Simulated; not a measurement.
# N4As4H8, PBE: a self-consistent calculation at fixed positions

Program: an electronic-structure code (development build), plane waves with its own PAW datasets. The cell is a known structure type with other elements put in, then strained and with its atoms displaced. It was generated, and needn't be a real material.

## Input

Lengths are in Å, energies in eV and positions fractional. Keys for the starting density, mixing and convergence are left out.

```yaml
crystal:
  lattice:
    - [-0.07077, 5.249121, -0.015702]
    - [5.392919, -0.07077, 0.062216]
    - [2.597995, 2.605096, -5.20127]
  atoms:
    - { symbol: "N", position: [0.629603, 0.681821, 0.213822] }
    - { symbol: "N", position: [0.327787, 0.877481, 0.764499] }
    - { symbol: "N", position: [0.151062, 0.130934, 0.223908] }
    - { symbol: "N", position: [0.852672, 0.373252, 0.786693] }
    - { symbol: As, position: [0.507919, 0.03144, 0.978587] }
    - { symbol: As, position: [0.018648, 0.494485, 0.99914] }
    - { symbol: H, position: [0.536383, 0.483255, 0.234647] }
    - { symbol: H, position: [0.493019, 0.72936, 0.762608] }
    - { symbol: H, position: [0.242682, 0.259894, 0.25978] }
    - { symbol: H, position: [0.739012, 0.522223, 0.77409] }
    - { symbol: H, position: [0.645772, 0.571909, 0.409236] }
    - { symbol: H, position: [0.424177, 0.032786, 0.571915] }
    - { symbol: H, position: [0.975103, 0.012752, 0.430596] }
    - { symbol: H, position: [0.970606, 0.358981, 0.584092] }
    - { symbol: As, position: [0.985017, 0.003836, 0.010538] }
    - { symbol: As, position: [0.235567, 0.74587, 0.500501] }
kpoints:
  mp_grid: { grid: [4, 4, 4], shift: [0.0, 0.0, 0.0] }
magnetization:
  spin_polarized: false
scf:
  occupations: { method: fermi_dirac }
  lower_state_search: "off"
hamiltonian:
  pseudopotentials: { kind: paw }
  xc: pbe
basis:
  ecutwfc: 420
```

## Result

- Free energy: -21071.0268 eV per cell, -1316.9392 eV per atom (its zero depends on the PAW datasets)
- Energy extrapolated to zero smearing: -21070.9472 eV per cell
- Valence electrons: 88
- k-points at the start of the run: 36
- Spin: not polarised

Electrons near each atom are the smooth valence density's integral over a sphere (radii in Å: N 1.02, As 1.40, H 0.66). The spheres may overlap, only waves up to 11 Å⁻¹ are summed, and the values aren't ionic charges.

| Atom | Electrons |
|---|---|
| N 1 | 5.08 |
| N 2 | 5.12 |
| N 3 | 5.25 |
| N 4 | 5.18 |
| As 5 | 14.20 |
| As 6 | 14.17 |
| H 7 | 0.84 |
| H 8 | 0.73 |
| H 9 | 1.05 |
| H 10 | 1.00 |
| H 11 | 0.73 |
| H 12 | 0.89 |
| H 13 | 0.77 |
| H 14 | 0.68 |
| As 15 | 14.31 |
| As 16 | 14.11 |

Long-wave Fourier components of the smooth valence density, as its integral over the cell times exp(-iG·r), in electrons:

| h k l | d, Å | Re | Im |
|---|---|---|---|
| 0 0 1 | 5.223 | 26.0 | 1.00 |
| 0 1 0 | 4.837 | 11.9 | 9.59 |
| 0 1 1 | 4.745 | 11.4 | -15.4 |
| 1 0 1 | 4.700 | 10.2 | 11.4 |
| 1 0 0 | 4.679 | 12.4 | -12.1 |
| 1 -1 0 | 3.811 | -20.9 | -0.54 |
| 1 1 1 | 3.711 | -21.0 | 2.34 |
| 1 -1 1 | 3.109 | 2.44 | -15.1 |
| 1 -1 -1 | 3.049 | -1.80 | 18.9 |
| 1 1 0 | 3.043 | -0.32 | -10.3 |
| 1 1 2 | 3.008 | 0.10 | 15.8 |
| 0 1 -1 | 2.957 | 9.30 | -12.0 |
| 1 0 2 | 2.909 | 10.9 | -11.4 |
| 0 1 2 | 2.894 | 10.3 | 6.88 |

This state isn't known to be the ground state.
